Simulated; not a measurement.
# C4P4O8Pb4Zn2F4, a composed functional: a self-consistent calculation at fixed positions

Program: an electronic-structure code (development build), plane waves with its own PAW datasets. The cell is a stack of two films. It was generated, and needn't be a real material.

## Input

Lengths are in Å, energies in eV and positions fractional. Keys for the starting density, mixing and convergence are left out.

```yaml
crystal:
  lattice:
    - [4.262383, 0.018026, 0.021027]
    - [0.037942, 3.537131, -0.007138]
    - [0.115108, -0.048425, 23.410084]
  atoms:
    - { symbol: C, position: [0.44193, 0.393518, 0.368599] }
    - { symbol: C, position: [0.59291, 0.536352, 0.760654] }
    - { symbol: C, position: [0.187194, 0.662686, 0.369643] }
    - { symbol: C, position: [0.329279, 0.808916, 0.761627] }
    - { symbol: P, position: [0.997435, 0.201926, 0.126874] }
    - { symbol: P, position: [0.139277, 0.362076, 0.516662] }
    - { symbol: P, position: [0.484155, 0.707935, 0.221422] }
    - { symbol: P, position: [0.630439, 0.849984, 0.612609] }
    - { symbol: O, position: [0.475957, 0.217955, 0.021278] }
    - { symbol: O, position: [0.62661, 0.377806, 0.413737] }
    - { symbol: O, position: [0.473983, 0.228154, 0.326419] }
    - { symbol: O, position: [0.629004, 0.368944, 0.718109] }
    - { symbol: O, position: [0.013372, 0.695513, 0.325664] }
    - { symbol: O, position: [0.157192, 0.831766, 0.717702] }
    - { symbol: O, position: [0.022649, 0.688031, 0.022473] }
    - { symbol: O, position: [0.163064, 0.829229, 0.413376] }
    - { symbol: Pb, position: [0.491633, 0.693847, 0.086314] }
    - { symbol: Pb, position: [0.6264, 0.853386, 0.47786] }
    - { symbol: Pb, position: [0.000278, 0.215831, 0.261174] }
    - { symbol: Pb, position: [0.152425, 0.361114, 0.650696] }
    - { symbol: Zn, position: [0.615041, 0.875933, 0.866221] }
    - { symbol: Zn, position: [0.119595, 0.378947, 0.960221] }
    - { symbol: F, position: [0.91225, 0.875934, 0.924225] }
    - { symbol: F, position: [0.416194, 0.387119, 0.904629] }
    - { symbol: F, position: [0.314841, 0.878759, 0.810713] }
    - { symbol: F, position: [0.812837, 0.389723, 0.832011] }
kpoints:
  mp_grid: { grid: [4, 5, 1], shift: [0.0, 0.0, 0.0] }
magnetization:
  spin_polarized: false
scf:
  occupations: { method: fermi_dirac }
  lower_state_search: "off"
hamiltonian:
  pseudopotentials: { kind: paw }
  xc: { exchange: slater, correlation: pbe }
basis:
  ecutwfc: 420
```

## Result

- Free energy: -63738.9947 eV per cell, -2451.4998 eV per atom (its zero depends on the PAW datasets)
- Energy extrapolated to zero smearing: -63738.7971 eV per cell
- Valence electrons: 192
- k-points at the start of the run: 11
- Spin: not polarised

Electrons near each atom are the smooth valence density's integral over a sphere (radii in Å: C 1.06, P 1.39, O 0.95, Pb 1.40, Zn 1.40, F 0.96). The spheres may overlap, only waves up to 11 Å⁻¹ are summed, and the values aren't ionic charges.

| Atom | Electrons |
|---|---|
| C 1 | 6.04 |
| C 2 | 5.13 |
| C 3 | 6.05 |
| C 4 | 6.23 |
| P 5 | 3.92 |
| P 6 | 4.04 |
| P 7 | 4.02 |
| P 8 | 4.05 |
| O 9 | 5.39 |
| O 10 | 5.86 |
| O 11 | 6.09 |
| O 12 | 5.99 |
| O 13 | 5.92 |
| O 14 | 5.89 |
| O 15 | 5.40 |
| O 16 | 6.04 |
| Pb 17 | 11.92 |
| Pb 18 | 12.00 |
| Pb 19 | 12.00 |
| Pb 20 | 12.00 |
| Zn 21 | 11.88 |
| Zn 22 | 11.91 |
| F 23 | 6.68 |
| F 24 | 6.71 |
| F 25 | 7.12 |
| F 26 | 6.62 |

Long-wave Fourier components of the smooth valence density, as its integral over the cell times exp(-iG·r), in electrons:

| h k l | d, Å | Re | Im |
|---|---|---|---|
| 0 0 1 | 23.409 | 11.2 | 10.6 |
| 0 0 2 | 11.704 | 0.59 | 29.8 |
| 0 0 3 | 7.803 | 14.3 | -6.82 |
| 0 0 4 | 5.852 | -3.13 | 3.38 |
| 0 0 5 | 4.682 | -16.7 | -18.9 |
| 1 0 0 | 4.262 | -8.55 | -10.3 |
| 1 0 1 | 4.200 | 0.02 | -7.72 |
| 1 0 -1 | 4.186 | -0.22 | 5.88 |
| 1 0 2 | 4.017 | -13.1 | -0.96 |
| 1 0 -2 | 3.992 | 1.87 | 7.35 |
| 0 0 6 | 3.901 | -2.16 | 4.17 |
| 1 0 3 | 3.756 | 19.4 | -0.11 |
| 1 0 -3 | 3.725 | 23.9 | -48.6 |
| 0 1 0 | 3.537 | -11.0 | 5.28 |

This state isn't known to be the ground state.
